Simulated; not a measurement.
# Li2S2Rb2, HSE06: a self-consistent calculation at fixed positions

Program: an electronic-structure code (development build), plane waves with its own PAW datasets. The cell matches entry 7223669 of the Crystallography Open Database, at 0.980 times its volume per atom.

## Input

Lengths are in Å, energies in eV and positions fractional. Keys for the starting density, mixing and convergence are left out.

```yaml
crystal:
  lattice:
    - [4.394188, 0.0, 0.0]
    - [0.0, 4.394188, 0.0]
    - [0.0, 0.0, 7.206111]
  atoms:
    - { symbol: Li, position: [0.0, 0.0, 0.0] }
    - { symbol: Li, position: [0.5, 0.5, 0.0] }
    - { symbol: S, position: [0.0, 0.5, 0.1798] }
    - { symbol: S, position: [0.5, 0.0, 0.8202] }
    - { symbol: Rb, position: [0.0, 0.5, 0.6576] }
    - { symbol: Rb, position: [0.5, 0.0, 0.3424] }
kpoints:
  mp_grid: { grid: [3, 3, 2], shift: [0, 0, 0] }
magnetization:
  spin_polarized: false
scf:
  occupations: { method: fermi_dirac }
hamiltonian:
  pseudopotentials: { kind: paw }
  xc: hse06
basis:
  ecutwfc: 420
```

## Result

The hybrid ran on the mesh above. Its free energy and density were then corrected to a 4×4×3 mesh, by adding the change that a PBE run showed between the two meshes.

- Free energy: -8761.8833 eV per cell, -1460.3139 eV per atom (its zero depends on the PAW datasets)
- Valence electrons: 36
- k-points at the start of the run: 6
- Spin: not polarised

Electrons near each atom are the smooth valence density's integral over a sphere (radii in Å: Li 1.40, S 1.32, Rb 1.40). The spheres may overlap, only waves up to 11 Å⁻¹ are summed, and the values aren't ionic charges.

| Atom | Electrons |
|---|---|
| Li 1 | 2.76 |
| Li 2 | 2.76 |
| S 3 | 5.35 |
| S 4 | 5.35 |
| Rb 5 | 7.49 |
| Rb 6 | 7.49 |

Long-wave Fourier components of the smooth valence density, as its integral over the cell times exp(-iG·r), in electrons:

| h k l | d, Å | Re | Im |
|---|---|---|---|
| 0 0 1 | 7.206 | 1.65 | 0.00 |
| 0 1 1 | 3.752 | 0.00 | -2.03 |
| 0 1 -1 | 3.752 | 0.00 | 2.03 |
| 1 0 1 | 3.752 | 0.00 | 2.03 |
| 1 0 -1 | 3.752 | 0.00 | -2.03 |
| 0 0 2 | 3.603 | -4.65 | 0.00 |
| 1 1 0 | 3.107 | -10.8 | 0.00 |
| 1 -1 0 | 3.107 | -10.8 | 0.00 |
| 1 1 1 | 2.853 | 5.89 | 0.00 |
| 1 1 -1 | 2.853 | 5.89 | 0.00 |
| 1 -1 1 | 2.853 | 5.89 | 0.00 |
| 1 -1 -1 | 2.853 | 5.89 | 0.00 |
| 0 1 2 | 2.786 | 0.00 | 10.5 |
| 0 1 -2 | 2.786 | 0.00 | -10.5 |

This state isn't known to be the ground state.
